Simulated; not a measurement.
# Si4O2N4, PBEsol: a self-consistent calculation at fixed positions

Program: an electronic-structure code (development build), plane waves with its own PAW datasets. The cell is a known structure type with other elements put in, at an estimated volume, with no exact symmetry. It was generated, and needn't be a real material.

## Input

Lengths are in Å, energies in eV and positions fractional. Keys for the starting density, mixing and convergence are left out.

```yaml
crystal:
  lattice:
    - [4.53147342, 2.79556074, 0.20298803]
    - [4.60107151, -2.90793402, 0.14573419]
    - [-0.19065898, -0.05054051, -4.93465327]
  atoms:
    - { symbol: Si, position: [0.331345, 0.024489, 0.733898] }
    - { symbol: Si, position: [0.657548, 0.982338, 0.22961] }
    - { symbol: Si, position: [0.973872, 0.672936, 0.728938] }
    - { symbol: Si, position: [0.02401, 0.332763, 0.228232] }
    - { symbol: O, position: [0.223822, 0.77688, 0.779204] }
    - { symbol: O, position: [0.799419, 0.221149, 0.276697] }
    - { symbol: "N", position: [0.332185, 0.092768, 0.374818] }
    - { symbol: "N", position: [0.662344, 0.897814, 0.872211] }
    - { symbol: "N", position: [0.917096, 0.656295, 0.368365] }
    - { symbol: "N", position: [0.098556, 0.346197, 0.875693] }
kpoints:
  mp_grid: { grid: [4, 4, 4], shift: [0.5, 0.5, 0.0] }
magnetization:
  spin_polarized: false
scf:
  occupations: { method: fermi_dirac }
hamiltonian:
  pseudopotentials: { kind: paw }
  xc: pbesol
basis:
  ecutwfc: 420
```

## Result

- Free energy: -5132.5917 eV per cell, -513.2592 eV per atom (its zero depends on the PAW datasets)
- Energy extrapolated to zero smearing: -5132.5917 eV per cell
- Valence electrons: 48
- k-points at the start of the run: 32
- Spin: not polarised

Electrons near each atom are the smooth valence density's integral over a sphere (radii in Å: Si 1.40, O 0.95, N 1.02). The spheres may overlap, only waves up to 11 Å⁻¹ are summed, and the values aren't ionic charges.

| Atom | Electrons |
|---|---|
| Si 1 | 5.45 |
| Si 2 | 5.00 |
| Si 3 | 5.58 |
| Si 4 | 6.00 |
| O 5 | 5.86 |
| O 6 | 5.88 |
| N 7 | 5.23 |
| N 8 | 5.29 |
| N 9 | 5.22 |
| N 10 | 5.18 |

Long-wave Fourier components of the smooth valence density, as its integral over the cell times exp(-iG·r), in electrons:

| h k l | d, Å | Re | Im |
|---|---|---|---|
| 0 0 1 | 4.923 | 0.25 | -0.11 |
| 0 1 0 | 4.890 | 6.33 | 0.22 |
| 1 0 0 | 4.778 | 7.49 | -0.70 |
| 1 1 0 | 4.555 | -10.2 | -0.67 |
| 1 0 -1 | 3.534 | -9.63 | 1.38 |
| 0 1 -1 | 3.509 | 9.77 | 0.07 |
| 1 1 -1 | 3.480 | 0.50 | 0.29 |
| 0 1 1 | 3.430 | -9.94 | 0.04 |
| 1 0 1 | 3.332 | 8.72 | -0.69 |
| 1 1 1 | 3.222 | -0.94 | 0.09 |
| 1 -1 0 | 2.851 | -8.75 | 0.59 |
| 1 2 0 | 2.709 | -5.64 | -0.61 |
| 2 1 0 | 2.652 | -4.26 | 0.31 |
| 1 -1 -1 | 2.490 | 3.74 | 8.04 |

This state isn't known to be the ground state.
